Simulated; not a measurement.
# Sb2I6, r2SCAN with spin-orbit coupling: a self-consistent calculation at fixed positions

Program: an electronic-structure code (development build), plane waves with its own PAW datasets. The cell is strained, with displaced atoms. It was generated, and needn't be a real material.

## Input

Lengths are in Å, energies in eV and positions fractional. Keys for the starting density, mixing and convergence are left out.

```yaml
crystal:
  lattice:
    - [3.894797, 6.592355, 0.075188]
    - [-3.836349, 6.55861, 0.132345]
    - [-0.072718, -4.272059, 6.832681]
  atoms:
    - { symbol: Sb, position: [0.176543, 0.185046, 0.540613] }
    - { symbol: Sb, position: [0.820527, 0.813332, 0.455922] }
    - { symbol: I, position: [0.418248, 0.075041, 0.239218] }
    - { symbol: I, position: [0.744236, 0.423284, 0.249839] }
    - { symbol: I, position: [0.07872, 0.739291, 0.235876] }
    - { symbol: I, position: [0.583798, 0.927288, 0.770328] }
    - { symbol: I, position: [0.265674, 0.567671, 0.751584] }
    - { symbol: I, position: [0.919693, 0.255115, 0.756223] }
kpoints:
  mp_grid: { grid: [3, 3, 3], shift: [0.5, 0.5, 0.5] }
magnetization:
  noncollinear: true
  spin_orbit: true
scf:
  occupations: { method: cold, width: 0.0652 }
hamiltonian:
  pseudopotentials: { kind: paw_fr }
  xc: r2scan
basis:
  ecutwfc: 500
```

## Result

- Free energy: -58075.6624 eV per cell, -7259.4578 eV per atom (its zero depends on the PAW datasets)
- Energy extrapolated to zero smearing: -58075.6624 eV per cell
- Valence electrons: 132
- k-points at the start of the run: 14
- Spin: spinor wavefunctions, with every site's spin moment under 0.01 μB

Electrons near each atom are the smooth valence density's integral over a sphere (radii in Å: Sb 1.40, I 1.40). The spheres may overlap, only waves up to 11 Å⁻¹ are summed, and the values aren't ionic charges.

| Atom | Electrons |
|---|---|
| Sb 1 | 12.78 |
| Sb 2 | 12.78 |
| I 3 | 15.04 |
| I 4 | 15.04 |
| I 5 | 15.04 |
| I 6 | 15.04 |
| I 7 | 15.04 |
| I 8 | 15.04 |

Long-wave Fourier components of the smooth valence density, as the integral over the cell of the density times exp(-iG·r), in electrons:

| h k l | d, Å | Re | Im |
|---|---|---|---|
| 0 0 1 | 6.899 | -20.2 | -0.29 |
| 0 1 0 | 6.375 | 8.45 | -0.92 |
| 1 0 0 | 6.372 | 9.46 | 0.46 |
| 1 1 -1 | 6.207 | 9.72 | 0.14 |
| 1 1 0 | 5.630 | -18.0 | 0.42 |
| 1 0 -1 | 5.611 | -17.6 | 0.78 |
| 0 1 -1 | 5.514 | -16.1 | 1.04 |
| 0 1 1 | 4.140 | 1.96 | 1.09 |
| 1 0 1 | 4.099 | -4.04 | -0.77 |
| 1 1 -2 | 4.004 | -4.89 | 1.45 |
| 1 -1 0 | 3.865 | -14.4 | 0.77 |
| 2 1 -1 | 3.827 | -16.4 | 0.49 |
| 1 2 -1 | 3.797 | -15.4 | -0.50 |
| 1 1 1 | 3.554 | 14.2 | 1.72 |

This state isn't known to be the ground state.
